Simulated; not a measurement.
# S8PbMo6, PBE: a self-consistent calculation at fixed positions

Program: an electronic-structure code (development build), plane waves with its own PAW datasets. The cell is disordered. It was generated, and needn't be a real material.

## Input

Lengths are in Å, energies in eV and positions fractional. Keys for the starting density, mixing and convergence are left out.

```yaml
crystal:
  lattice:
    - [7.072283, -0.263891, 0.692414]
    - [0.772778, 5.954329, -0.426271]
    - [-0.468934, 0.270439, 7.22846]
  atoms:
    - { symbol: S, position: [0.134532, 0.683697, 0.868275] }
    - { symbol: S, position: [0.298499, 0.115369, 0.845975] }
    - { symbol: S, position: [0.831622, 0.457736, 0.3811] }
    - { symbol: S, position: [0.695262, 0.638683, 0.940811] }
    - { symbol: S, position: [0.706947, 0.987074, 0.828617] }
    - { symbol: S, position: [0.550853, 0.343827, 0.780262] }
    - { symbol: S, position: [0.356461, 0.224359, 0.506788] }
    - { symbol: S, position: [0.880325, 0.684907, 0.652922] }
    - { symbol: Pb, position: [0.451263, 0.746834, 0.671142] }
    - { symbol: Mo, position: [0.946814, 0.301218, 0.844087] }
    - { symbol: Mo, position: [0.726548, 0.048255, 0.469993] }
    - { symbol: Mo, position: [0.532613, 0.178631, 0.131145] }
    - { symbol: Mo, position: [0.16019, 0.448304, 0.184039] }
    - { symbol: Mo, position: [0.133844, 0.883043, 0.423637] }
    - { symbol: Mo, position: [0.514697, 0.691275, 0.265159] }
kpoints:
  mp_grid: { grid: [3, 3, 3], shift: [0.5, 0.5, 0.0] }
magnetization:
  spin_polarized: false
scf:
  occupations: { method: fermi_dirac }
  lower_state_search: "off"
hamiltonian:
  pseudopotentials: { kind: paw }
  xc: pbe
basis:
  ecutwfc: 420
```

## Result

- Free energy: -48843.4693 eV per cell, -3256.2313 eV per atom (its zero depends on the PAW datasets)
- Energy extrapolated to zero smearing: -48843.1708 eV per cell
- Valence electrons: 146
- k-points at the start of the run: 14
- Spin: not polarised

Electrons near each atom are the smooth valence density's integral over a sphere (radii in Å: S 1.32, Pb 1.40, Mo 1.40). The spheres may overlap, only waves up to 11 Å⁻¹ are summed, and the values aren't ionic charges.

| Atom | Electrons |
|---|---|
| S 1 | 5.21 |
| S 2 | 5.31 |
| S 3 | 5.18 |
| S 4 | 5.44 |
| S 5 | 5.57 |
| S 6 | 5.42 |
| S 7 | 5.17 |
| S 8 | 5.39 |
| Pb 9 | 12.17 |
| Mo 10 | 12.26 |
| Mo 11 | 12.31 |
| Mo 12 | 12.23 |
| Mo 13 | 12.15 |
| Mo 14 | 12.20 |
| Mo 15 | 12.25 |

Long-wave Fourier components of the smooth valence density, as its integral over the cell times exp(-iG·r), in electrons:

| h k l | d, Å | Re | Im |
|---|---|---|---|
| 0 0 1 | 7.238 | -7.11 | 0.52 |
| 1 0 0 | 7.082 | -14.4 | 3.10 |
| 0 1 0 | 5.992 | 0.61 | 1.19 |
| 1 0 1 | 5.153 | -8.44 | 4.69 |
| 1 0 -1 | 4.975 | 7.74 | -8.23 |
| 1 1 0 | 4.780 | -2.93 | -0.07 |
| 0 1 -1 | 4.721 | -15.9 | -20.7 |
| 0 1 1 | 4.517 | -16.7 | -11.9 |
| 1 -1 0 | 4.393 | -14.7 | 12.1 |
| 1 1 -1 | 4.011 | -24.9 | -0.91 |
| 1 1 1 | 3.967 | -1.14 | 1.64 |
| 1 -1 1 | 3.850 | -2.93 | 0.25 |
| 1 -1 -1 | 3.667 | -2.54 | 2.40 |
| 0 0 2 | 3.619 | -11.7 | 10.4 |

This state isn't known to be the ground state.
